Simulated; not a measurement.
# F6NaBiCs2, a composed functional: a self-consistent calculation at fixed positions

Program: an electronic-structure code (development build), plane waves with its own PAW datasets. The cell is strained, with displaced atoms. It was generated, and needn't be a real material.

## Input

Lengths are in Å, energies in eV and positions fractional. Keys for the starting density, mixing and convergence are left out.

```yaml
crystal:
  lattice:
    - [-0.010018, 4.582908, 4.536395]
    - [4.563791, -0.009317, 4.535694]
    - [4.574636, 4.593052, -0.020162]
  atoms:
    - { symbol: F, position: [0.772079, 0.250789, 0.243271] }
    - { symbol: F, position: [0.211923, 0.761361, 0.242768] }
    - { symbol: F, position: [0.241441, 0.785261, 0.694596] }
    - { symbol: F, position: [0.751039, 0.272945, 0.769324] }
    - { symbol: F, position: [0.218541, 0.230584, 0.786734] }
    - { symbol: F, position: [0.767492, 0.745792, 0.230717] }
    - { symbol: Na, position: [0.504418, 0.513283, 0.527083] }
    - { symbol: Bi, position: [0.007346, 0.971529, 0.025917] }
    - { symbol: Cs, position: [0.24041, 0.269366, 0.262852] }
    - { symbol: Cs, position: [0.729681, 0.731079, 0.758923] }
kpoints:
  mp_grid: { grid: [4, 4, 4], shift: [0.0, 0.0, 0.0] }
magnetization:
  spin_polarized: false
scf:
  occupations: { method: fermi_dirac }
  lower_state_search: "off"
hamiltonian:
  pseudopotentials: { kind: paw }
  xc: { exchange: r2scan, correlation: pbesol }
basis:
  ecutwfc: 500
```

## Result

- Free energy: -30186.1977 eV per cell, -3018.6198 eV per atom (its zero depends on the PAW datasets)
- Energy extrapolated to zero smearing: -30186.1977 eV per cell
- Valence electrons: 84
- k-points at the start of the run: 36
- Spin: not polarised

Electrons near each atom are the smooth valence density's integral over a sphere (radii in Å: F 0.96, Na 1.40, Bi 1.40, Cs 1.40). The spheres may overlap, only waves up to 11 Å⁻¹ are summed, and the values aren't ionic charges.

| Atom | Electrons |
|---|---|
| F 1 | 6.73 |
| F 2 | 6.83 |
| F 3 | 6.74 |
| F 4 | 6.74 |
| F 5 | 6.76 |
| F 6 | 6.78 |
| Na 7 | 8.43 |
| Bi 8 | 12.90 |
| Cs 9 | 6.70 |
| Cs 10 | 6.70 |

Long-wave Fourier components of the smooth valence density, as its integral over the cell times exp(-iG·r), in electrons:

| h k l | d, Å | Re | Im |
|---|---|---|---|
| 0 0 1 | 5.294 | 4.91 | -0.92 |
| 1 0 0 | 5.278 | 8.16 | -0.04 |
| 0 1 0 | 5.277 | 3.62 | 2.53 |
| 1 1 1 | 5.263 | 7.58 | 1.89 |
| 1 0 1 | 4.593 | 20.0 | -3.17 |
| 0 1 1 | 4.574 | 20.1 | -3.66 |
| 1 1 0 | 4.546 | 20.6 | -3.81 |
| 1 1 2 | 3.241 | 11.0 | -6.63 |
| 1 -1 0 | 3.241 | 10.9 | -4.55 |
| 0 1 -1 | 3.238 | 9.60 | -0.23 |
| 1 0 -1 | 3.232 | 11.3 | 6.48 |
| 2 1 1 | 3.224 | 10.8 | -4.08 |
| 1 2 1 | 3.217 | 9.29 | -3.31 |
| 1 0 2 | 2.770 | -3.85 | -1.95 |

This state isn't known to be the ground state.
